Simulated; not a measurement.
# K2V2Mn2, ωPBEh: a self-consistent calculation at fixed positions

Program: an electronic-structure code (development build), plane waves with its own PAW datasets. The cell is a known structure type with other elements put in, at an estimated volume. It was generated, and needn't be a real material.

## Input

Lengths are in Å, energies in eV and positions fractional. Keys for the starting density, mixing and convergence are left out.

```yaml
crystal:
  lattice:
    - [4.304281, 0.0, 0.0]
    - [0.0, 4.304281, 0.0]
    - [0.0, 0.0, 7.551321]
  atoms:
    - { symbol: K, position: [0.0, 0.5, 0.656] }
    - { symbol: K, position: [0.5, 0.0, 0.344] }
    - { symbol: V, position: [0.0, 0.5, 0.196] }
    - { symbol: V, position: [0.5, 0.0, 0.804] }
    - { symbol: Mn, position: [0.0, 0.0, 0.0] }
    - { symbol: Mn, position: [0.5, 0.5, 0.0] }
kpoints:
  mp_grid: { grid: [3, 3, 1], shift: [0, 0, 0] }
magnetization:
  spin_polarized: false
scf:
  occupations: { method: fermi_dirac, width: 0.0133 }
hamiltonian:
  pseudopotentials: { kind: paw }
  xc: wpbeh
basis:
  ecutwfc: 420
```

## Result

The hybrid ran on the mesh above. Its free energy and density were then corrected to a 4×4×3 mesh, by adding the change that a PBE run showed between the two meshes.

- Free energy: -16687.1266 eV per cell, -2781.1878 eV per atom (its zero depends on the PAW datasets)
- Valence electrons: 74
- k-points at the start of the run: 3
- Spin: not polarised

Electrons near each atom are the smooth valence density's integral over a sphere (radii in Å: K 1.40, V 1.40, Mn 1.40). The spheres may overlap, only waves up to 11 Å⁻¹ are summed, and the values aren't ionic charges.

| Atom | Electrons |
|---|---|
| K 1 | 7.94 |
| K 2 | 7.94 |
| V 3 | 11.90 |
| V 4 | 11.90 |
| Mn 5 | 14.32 |
| Mn 6 | 14.32 |

Long-wave Fourier components of the smooth valence density, as its integral over the cell times exp(-iG·r), in electrons:

| h k l | d, Å | Re | Im |
|---|---|---|---|
| 0 0 1 | 7.551 | 27.4 | 0.00 |
| 0 0 2 | 3.776 | 4.04 | 0.00 |
| 0 1 1 | 3.740 | 0.00 | 7.83 |
| 0 1 -1 | 3.740 | 0.00 | -7.83 |
| 1 0 1 | 3.740 | 0.00 | -7.83 |
| 1 0 -1 | 3.740 | 0.00 | 7.83 |
| 1 1 0 | 3.044 | -5.75 | 0.00 |
| 1 -1 0 | 3.044 | -5.75 | 0.00 |
| 0 1 2 | 2.838 | 0.00 | 19.1 |
| 0 1 -2 | 2.838 | 0.00 | -19.1 |
| 1 0 2 | 2.838 | 0.00 | -19.1 |
| 1 0 -2 | 2.838 | 0.00 | 19.1 |
| 1 1 1 | 2.823 | 19.8 | 0.00 |
| 1 1 -1 | 2.823 | 19.8 | 0.00 |

This state isn't known to be the ground state.
